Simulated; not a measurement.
# Br8Cl4, PBE: a self-consistent calculation at fixed positions

Program: an electronic-structure code (development build), plane waves with its own PAW datasets. The cell is a known structure type with other elements put in, at an estimated volume. It was generated, and needn't be a real material.

## Input

Lengths are in Å, energies in eV and positions fractional. Keys for the starting density, mixing and convergence are left out.

```yaml
crystal:
  lattice:
    - [7.931576, 0.0, 0.0]
    - [0.0, 9.389159, 0.0]
    - [0.0, 0.0, 4.657082]
  atoms:
    - { symbol: Br, position: [0.8576, 0.0778, 0.25] }
    - { symbol: Br, position: [0.1424, 0.9222, 0.75] }
    - { symbol: Br, position: [0.3576, 0.4222, 0.25] }
    - { symbol: Br, position: [0.6424, 0.5778, 0.75] }
    - { symbol: Br, position: [0.4807, 0.8376, 0.25] }
    - { symbol: Br, position: [0.5193, 0.1624, 0.75] }
    - { symbol: Br, position: [0.9807, 0.6624, 0.25] }
    - { symbol: Br, position: [0.0193, 0.3376, 0.75] }
    - { symbol: Cl, position: [0.2657, 0.0884, 0.25] }
    - { symbol: Cl, position: [0.7343, 0.9116, 0.75] }
    - { symbol: Cl, position: [0.7657, 0.4116, 0.25] }
    - { symbol: Cl, position: [0.2343, 0.5884, 0.75] }
kpoints:
  mp_grid: { grid: [3, 2, 4], shift: [0.0, 0.5, 0.0] }
magnetization:
  spin_polarized: false
scf:
  occupations: { method: fermi_dirac }
  lower_state_search: "off"
hamiltonian:
  pseudopotentials: { kind: paw }
  xc: pbe
basis:
  ecutwfc: 420
```

## Result

- Free energy: -26575.0325 eV per cell, -2214.5860 eV per atom (its zero depends on the PAW datasets)
- Energy extrapolated to zero smearing: -26574.6001 eV per cell
- Valence electrons: 84
- k-points at the start of the run: 6
- Spin: not polarised

Electrons near each atom are the smooth valence density's integral over a sphere (radii in Å: Br 1.40, Cl 1.28). The spheres may overlap, only waves up to 11 Å⁻¹ are summed, and the values aren't ionic charges.

| Atom | Electrons |
|---|---|
| Br 1 | 5.72 |
| Br 2 | 5.72 |
| Br 3 | 5.72 |
| Br 4 | 5.72 |
| Br 5 | 5.74 |
| Br 6 | 5.74 |
| Br 7 | 5.74 |
| Br 8 | 5.74 |
| Cl 9 | 5.90 |
| Cl 10 | 5.90 |
| Cl 11 | 5.90 |
| Cl 12 | 5.90 |

Long-wave Fourier components of the smooth valence density, as its integral over the cell times exp(-iG·r), in electrons:

| h k l | d, Å | Re | Im |
|---|---|---|---|
| 1 1 0 | 6.059 | -1.27 | 0.00 |
| 1 -1 0 | 6.059 | -1.27 | 0.00 |
| 0 2 0 | 4.695 | 11.1 | 0.00 |
| 0 1 1 | 4.172 | -3.52 | 0.00 |
| 0 1 -1 | 4.172 | 3.52 | 0.00 |
| 1 2 0 | 4.040 | -4.14 | 0.00 |
| 1 -2 0 | 4.040 | 4.14 | 0.00 |
| 2 0 0 | 3.966 | -5.61 | 0.00 |
| 1 1 1 | 3.692 | -5.16 | 0.00 |
| 1 1 -1 | 3.692 | 5.16 | 0.00 |
| 1 -1 1 | 3.692 | -5.16 | 0.00 |
| 1 -1 -1 | 3.692 | 5.16 | 0.00 |
| 2 1 0 | 3.653 | 5.41 | 0.00 |
| 2 -1 0 | 3.653 | -5.41 | 0.00 |

This state isn't known to be the ground state.
